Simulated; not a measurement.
# P2S2Zr2, PBE0: a self-consistent calculation at fixed positions

Program: an electronic-structure code (development build), plane waves with its own PAW datasets. The cell is a known structure type with other elements put in, at an estimated volume. It was generated, and needn't be a real material.

## Input

Lengths are in Å, energies in eV and positions fractional. Keys for the starting density, mixing and convergence are left out.

```yaml
crystal:
  lattice:
    - [3.639553, 0.0, 0.0]
    - [0.0, 3.639553, 0.0]
    - [0.0, 0.0, 8.273576]
  atoms:
    - { symbol: P, position: [0.0, 0.0, 0.0] }
    - { symbol: P, position: [0.5, 0.5, 0.0] }
    - { symbol: S, position: [0.0, 0.5, 0.622] }
    - { symbol: S, position: [0.5, 0.0, 0.378] }
    - { symbol: Zr, position: [0.0, 0.5, 0.271] }
    - { symbol: Zr, position: [0.5, 0.0, 0.729] }
kpoints:
  mp_grid: { grid: [3, 3, 1], shift: [0, 0, 0] }
magnetization:
  spin_polarized: false
scf:
  occupations: { method: methfessel_paxton, width: 0.059 }
hamiltonian:
  pseudopotentials: { kind: paw }
  xc: pbe0
basis:
  ecutwfc: 420
```

## Result

The hybrid ran on the mesh above. Its free energy and density were then corrected to a 5×5×2 mesh, by adding the change that a PBE run showed between the two meshes.

- Free energy: -11697.1605 eV per cell, -1949.5267 eV per atom (its zero depends on the PAW datasets)
- Valence electrons: 46
- k-points at the start of the run: 3
- Spin: not polarised

Electrons near each atom are the smooth valence density's integral over a sphere (radii in Å: P 1.39, S 1.32, Zr 1.40). The spheres may overlap, only waves up to 11 Å⁻¹ are summed, and the values aren't ionic charges.

| Atom | Electrons |
|---|---|
| P 1 | 4.56 |
| P 2 | 4.56 |
| S 3 | 5.44 |
| S 4 | 5.44 |
| Zr 5 | 9.83 |
| Zr 6 | 9.83 |

Long-wave Fourier components of the smooth valence density, as its integral over the cell times exp(-iG·r), in electrons:

| h k l | d, Å | Re | Im |
|---|---|---|---|
| 0 0 1 | 8.274 | -1.82 | 0.00 |
| 0 0 2 | 4.137 | -9.11 | 0.00 |
| 0 1 1 | 3.332 | 0.00 | 8.60 |
| 0 1 -1 | 3.332 | 0.00 | -8.60 |
| 1 0 1 | 3.332 | 0.00 | -8.60 |
| 1 0 -1 | 3.332 | 0.00 | 8.60 |
| 0 0 3 | 2.758 | 9.68 | 0.00 |
| 0 1 2 | 2.732 | 0.00 | 1.81 |
| 0 1 -2 | 2.732 | 0.00 | -1.81 |
| 1 0 2 | 2.732 | 0.00 | -1.81 |
| 1 0 -2 | 2.732 | 0.00 | 1.81 |
| 1 1 0 | 2.574 | -11.0 | 0.00 |
| 1 -1 0 | 2.574 | -11.0 | 0.00 |
| 1 1 1 | 2.457 | 5.60 | 0.00 |

This state isn't known to be the ground state.
